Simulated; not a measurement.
# Si4As8, a composed functional: a self-consistent calculation at fixed positions

Program: an electronic-structure code (development build), plane waves with its own PAW datasets. The cell is a slab in vacuum. It was generated, and needn't be a real material.

## Input

Lengths are in Å, energies in eV and positions fractional. Keys for the starting density, mixing and convergence are left out.

```yaml
crystal:
  lattice:
    - [5.795306, 0.0, 0.0]
    - [-0.072691, 6.064304, 0.0]
    - [0.0, 0.0, 15.030402]
  atoms:
    - { symbol: Si, position: [0.973402, 0.020705, 0.28949] }
    - { symbol: Si, position: [0.462414, 0.989484, 0.098281] }
    - { symbol: Si, position: [0.474723, 0.518094, 0.282425] }
    - { symbol: Si, position: [0.92501, 0.479888, 0.092581] }
    - { symbol: As, position: [0.415097, 0.407853, 0.03054] }
    - { symbol: As, position: [0.128091, 0.596199, 0.253785] }
    - { symbol: As, position: [0.883864, 0.085288, 0.15335] }
    - { symbol: As, position: [0.596932, 0.918936, 0.338807] }
    - { symbol: As, position: [0.643024, 0.622036, 0.158856] }
    - { symbol: As, position: [0.896753, 0.35142, 0.336656] }
    - { symbol: As, position: [0.107114, 0.809345, 0.072021] }
    - { symbol: As, position: [0.384817, 0.074593, 0.266737] }
kpoints:
  mp_grid: { grid: [3, 3, 1], shift: [0.5, 0.0, 0.0] }
magnetization:
  spin_polarized: false
scf:
  occupations: { method: methfessel_paxton, width: 0.264 }
  lower_state_search: "off"
hamiltonian:
  pseudopotentials: { kind: paw }
  xc: { exchange: slater, correlation: lyp }
basis:
  ecutwfc: 420
```

## Result

- Free energy: -40264.6376 eV per cell, -3355.3865 eV per atom (its zero depends on the PAW datasets)
- Energy extrapolated to zero smearing: -40264.6366 eV per cell
- Valence electrons: 136
- k-points at the start of the run: 5
- Spin: not polarised

Electrons near each atom are the smooth valence density's integral over a sphere (radii in Å: Si 1.40, As 1.40). The spheres may overlap, only waves up to 11 Å⁻¹ are summed, and the values aren't ionic charges.

| Atom | Electrons |
|---|---|
| Si 1 | 3.91 |
| Si 2 | 3.15 |
| Si 3 | 3.68 |
| Si 4 | 3.58 |
| As 5 | 13.71 |
| As 6 | 14.35 |
| As 7 | 14.33 |
| As 8 | 14.84 |
| As 9 | 14.52 |
| As 10 | 14.23 |
| As 11 | 14.24 |
| As 12 | 14.86 |

Long-wave Fourier components of the smooth valence density, as its integral over the cell times exp(-iG·r), in electrons:

| h k l | d, Å | Re | Im |
|---|---|---|---|
| 0 0 1 | 15.030 | 31.3 | -99.6 |
| 0 0 2 | 7.515 | -32.6 | -16.6 |
| 0 1 0 | 6.064 | 0.15 | 4.66 |
| 1 0 0 | 5.795 | -0.70 | 2.15 |
| 0 1 1 | 5.624 | -4.38 | 2.21 |
| 0 1 -1 | 5.624 | -12.2 | 12.7 |
| 1 0 1 | 5.407 | 6.48 | -12.1 |
| 1 0 -1 | 5.407 | -6.08 | -7.39 |
| 0 0 3 | 5.010 | 20.5 | -2.57 |
| 0 1 2 | 4.719 | 3.69 | 3.50 |
| 0 1 -2 | 4.719 | -21.6 | -3.73 |
| 1 0 2 | 4.589 | -5.74 | -13.6 |
| 1 0 -2 | 4.589 | -0.95 | -0.07 |
| 1 -1 0 | 4.215 | -9.06 | 3.42 |

This state isn't known to be the ground state.
